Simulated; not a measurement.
# HgY8, revPBE: a self-consistent calculation at fixed positions

Program: an electronic-structure code (development build), plane waves with its own PAW datasets. The system is an isolated atom, molecule or cluster in a periodic box.

## Input

Lengths are in Å, energies in eV and positions fractional. Keys for the starting density, mixing and convergence are left out.

```yaml
crystal:
  lattice:
    - [19.090656, 0.0, 0.0]
    - [0.0, 19.090656, 0.0]
    - [0.0, 0.0, 19.090656]
  atoms:
    - { symbol: Hg, position: [0.5, 0.5, 0.5] }
    - { symbol: "Y", position: [0.415445728, 0.415445728, 0.386446057] }
    - { symbol: "Y", position: [0.584554272, 0.415445728, 0.386446057] }
    - { symbol: "Y", position: [0.415445728, 0.584554272, 0.386446057] }
    - { symbol: "Y", position: [0.584554272, 0.584554272, 0.386446057] }
    - { symbol: "Y", position: [0.415445728, 0.246337184, 0.386446057] }
    - { symbol: "Y", position: [0.753662816, 0.415445728, 0.386446057] }
    - { symbol: "Y", position: [0.246337184, 0.584554272, 0.386446057] }
    - { symbol: "Y", position: [0.246337184, 0.415445728, 0.386446057] }
kpoints:
  mp_grid: { grid: [1, 1, 1], shift: [0.0, 0.0, 0.0] }
magnetization:
  spin_polarized: false
scf:
  occupations: { method: fermi_dirac, width: 0.0496 }
  lower_state_search: "off"
hamiltonian:
  pseudopotentials: { kind: paw }
  xc: revpbe
basis:
  ecutwfc: 420
```

## Result

- Free energy: -44633.0072 eV per cell, -4959.2230 eV per atom (its zero depends on the PAW datasets)
- Energy extrapolated to zero smearing: -44632.8777 eV per cell
- Valence electrons: 108
- k-points at the start of the run: 1
- Spin: not polarised

Electrons near each atom are the smooth valence density's integral over a sphere (radii in Å: Hg 1.40, Y 1.40). The spheres may overlap, only waves up to 11 Å⁻¹ are summed, and the values aren't ionic charges.

| Atom | Electrons |
|---|---|
| Hg 1 | 18.57 |
| Y 2 | 8.90 |
| Y 3 | 8.85 |
| Y 4 | 8.87 |
| Y 5 | 8.80 |
| Y 6 | 8.70 |
| Y 7 | 8.71 |
| Y 8 | 8.80 |
| Y 9 | 8.78 |

Long-wave Fourier components of the smooth valence density, as its integral over the cell times exp(-iG·r), in electrons:

| h k l | d, Å | Re | Im |
|---|---|---|---|
| 0 0 1 | 19.091 | -84.7 | -56.0 |
| 0 1 0 | 19.091 | -84.4 | -16.2 |
| 1 0 0 | 19.091 | -65.5 | -16.2 |
| 0 1 1 | 13.499 | 56.9 | 53.2 |
| 0 1 -1 | 13.499 | 77.6 | -29.2 |
| 1 0 1 | 13.499 | 42.9 | 41.0 |
| 1 0 -1 | 13.499 | 63.6 | -17.1 |
| 1 1 0 | 13.499 | 50.1 | 18.0 |
| 1 -1 0 | 13.499 | 50.1 | 0.00 |
| 1 1 1 | 11.022 | -30.4 | -32.8 |
| 1 1 -1 | 11.022 | -53.3 | 6.20 |
| 1 -1 1 | 11.022 | -41.8 | -19.5 |
| 1 -1 -1 | 11.022 | -41.9 | 19.4 |
| 0 0 2 | 9.545 | 30.5 | 78.9 |

This state isn't known to be the ground state.
